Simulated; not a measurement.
# Dy6CdAu, PBE: a self-consistent calculation at fixed positions

Program: an electronic-structure code (development build), plane waves with its own PAW datasets. The cell is a known structure type with other elements put in, at an estimated volume. It was generated, and needn't be a real material.

## Input

Lengths are in Å, energies in eV and positions fractional. Keys for the starting density, mixing and convergence are left out.

```yaml
crystal:
  lattice:
    - [6.349535, 0.0, 0.0]
    - [-3.174767, 5.49886, 0.0]
    - [-3.174767, 1.832953, 5.995398]
  atoms:
    - { symbol: Dy, position: [0.25, 0.083, 0.751] }
    - { symbol: Dy, position: [0.917, 0.416, 0.751] }
    - { symbol: Dy, position: [0.584, 0.75, 0.751] }
    - { symbol: Dy, position: [0.75, 0.917, 0.249] }
    - { symbol: Dy, position: [0.083, 0.584, 0.249] }
    - { symbol: Dy, position: [0.416, 0.25, 0.249] }
    - { symbol: Cd, position: [0.5, 0.5, 0.5] }
    - { symbol: Au, position: [0.0, 0.0, 0.0] }
kpoints:
  mp_grid: { grid: [4, 4, 3], shift: [0.5, 0.5, 0.0] }
magnetization:
  spin_polarized: false
scf:
  occupations: { method: methfessel_paxton, width: 0.0164 }
  lower_state_search: "off"
hamiltonian:
  pseudopotentials: { kind: paw }
  xc: pbe
basis:
  ecutwfc: 420
```

## Result

- Free energy: -85007.7975 eV per cell, -10625.9747 eV per atom (its zero depends on the PAW datasets)
- Energy extrapolated to zero smearing: -85007.7973 eV per cell
- Valence electrons: 159
- k-points at the start of the run: 24
- Spin: not polarised

Electrons near each atom are the smooth valence density's integral over a sphere (radii in Å: Dy 1.40, Cd 1.40, Au 1.40). The spheres may overlap, only waves up to 11 Å⁻¹ are summed, and the values aren't ionic charges.

| Atom | Electrons |
|---|---|
| Dy 1 | 18.10 |
| Dy 2 | 18.10 |
| Dy 3 | 18.10 |
| Dy 4 | 18.10 |
| Dy 5 | 18.10 |
| Dy 6 | 18.10 |
| Cd 7 | 19.54 |
| Au 8 | 18.47 |

Long-wave Fourier components of the smooth valence density, as its integral over the cell times exp(-iG·r), in electrons:

| h k l | d, Å | Re | Im |
|---|---|---|---|
| 0 0 1 | 5.995 | -0.57 | 0.00 |
| 0 1 0 | 5.259 | -1.19 | 0.00 |
| 1 0 0 | 5.259 | -1.19 | 0.00 |
| 1 -1 -1 | 5.259 | -1.19 | 0.00 |
| 0 1 1 | 4.691 | 32.3 | 0.00 |
| 1 0 -1 | 4.691 | 32.3 | 0.00 |
| 1 -1 0 | 4.691 | 32.3 | 0.00 |
| 0 1 -1 | 3.481 | 27.7 | 0.00 |
| 1 0 1 | 3.481 | 27.7 | 0.00 |
| 1 -1 -2 | 3.481 | 27.7 | 0.00 |
| 1 1 0 | 3.175 | -13.2 | 0.00 |
| 1 -2 -1 | 3.175 | -13.2 | 0.00 |
| 2 -1 -1 | 3.175 | -13.2 | 0.00 |
| 0 1 2 | 3.010 | -1.84 | 0.00 |

This state isn't known to be the ground state.
